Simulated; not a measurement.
# ZnWO6Nb2, a composed functional: a self-consistent calculation at fixed positions

Program: an electronic-structure code (development build), plane waves with its own PAW datasets. The cell is a known structure type with other elements put in, at an estimated volume. It was generated, and needn't be a real material.

## Input

Lengths are in Å, energies in eV and positions fractional. Keys for the starting density, mixing and convergence are left out.

```yaml
crystal:
  lattice:
    - [0.0, 3.711252, 3.711252]
    - [3.711252, 0.0, 3.711252]
    - [3.711252, 3.711252, 0.0]
  atoms:
    - { symbol: Zn, position: [0.5, 0.5, 0.5] }
    - { symbol: W, position: [0.0, 0.0, 0.0] }
    - { symbol: O, position: [0.725, 0.275, 0.275] }
    - { symbol: O, position: [0.275, 0.725, 0.275] }
    - { symbol: O, position: [0.275, 0.725, 0.725] }
    - { symbol: O, position: [0.725, 0.275, 0.725] }
    - { symbol: O, position: [0.275, 0.275, 0.725] }
    - { symbol: O, position: [0.725, 0.725, 0.275] }
    - { symbol: Nb, position: [0.25, 0.25, 0.25] }
    - { symbol: Nb, position: [0.75, 0.75, 0.75] }
kpoints:
  mp_grid: { grid: [4, 4, 4], shift: [0.0, 0.0, 0.0] }
magnetization:
  spin_polarized: false
scf:
  occupations: { method: fermi_dirac }
  lower_state_search: "off"
hamiltonian:
  pseudopotentials: { kind: paw }
  xc: { exchange: r2scan, correlation: pbesol }
basis:
  ecutwfc: 500
```

## Result

- Free energy: -26289.5600 eV per cell, -2628.9560 eV per atom (its zero depends on the PAW datasets)
- Energy extrapolated to zero smearing: -26289.4123 eV per cell
- Valence electrons: 88
- k-points at the start of the run: 8
- Spin: not polarised

Electrons near each atom are the smooth valence density's integral over a sphere (radii in Å: Zn 1.40, W 1.40, O 0.95, Nb 1.40). The spheres may overlap, only waves up to 11 Å⁻¹ are summed, and the values aren't ionic charges.

| Atom | Electrons |
|---|---|
| Zn 1 | 16.89 |
| W 2 | 12.96 |
| O 3 | 5.88 |
| O 4 | 5.88 |
| O 5 | 5.88 |
| O 6 | 5.88 |
| O 7 | 5.88 |
| O 8 | 5.88 |
| Nb 9 | 10.87 |
| Nb 10 | 10.87 |

Long-wave Fourier components of the smooth valence density, as its integral over the cell times exp(-iG·r), in electrons:

| h k l | d, Å | Re | Im |
|---|---|---|---|
| 0 0 1 | 4.285 | -4.93 | 0.00 |
| 0 1 0 | 4.285 | -4.93 | 0.00 |
| 1 0 0 | 4.285 | -4.93 | 0.00 |
| 1 1 1 | 4.285 | -4.93 | 0.00 |
| 0 1 1 | 3.711 | 12.3 | 0.00 |
| 1 0 1 | 3.711 | 12.3 | 0.00 |
| 1 1 0 | 3.711 | 12.3 | 0.00 |
| 0 1 -1 | 2.624 | 18.0 | 0.00 |
| 1 0 -1 | 2.624 | 18.0 | 0.00 |
| 1 1 2 | 2.624 | 18.0 | 0.00 |
| 1 2 1 | 2.624 | 18.0 | 0.00 |
| 1 -1 0 | 2.624 | 18.0 | 0.00 |
| 2 1 1 | 2.624 | 18.0 | 0.00 |
| 0 1 2 | 2.238 | -1.23 | 0.00 |

This state isn't known to be the ground state.
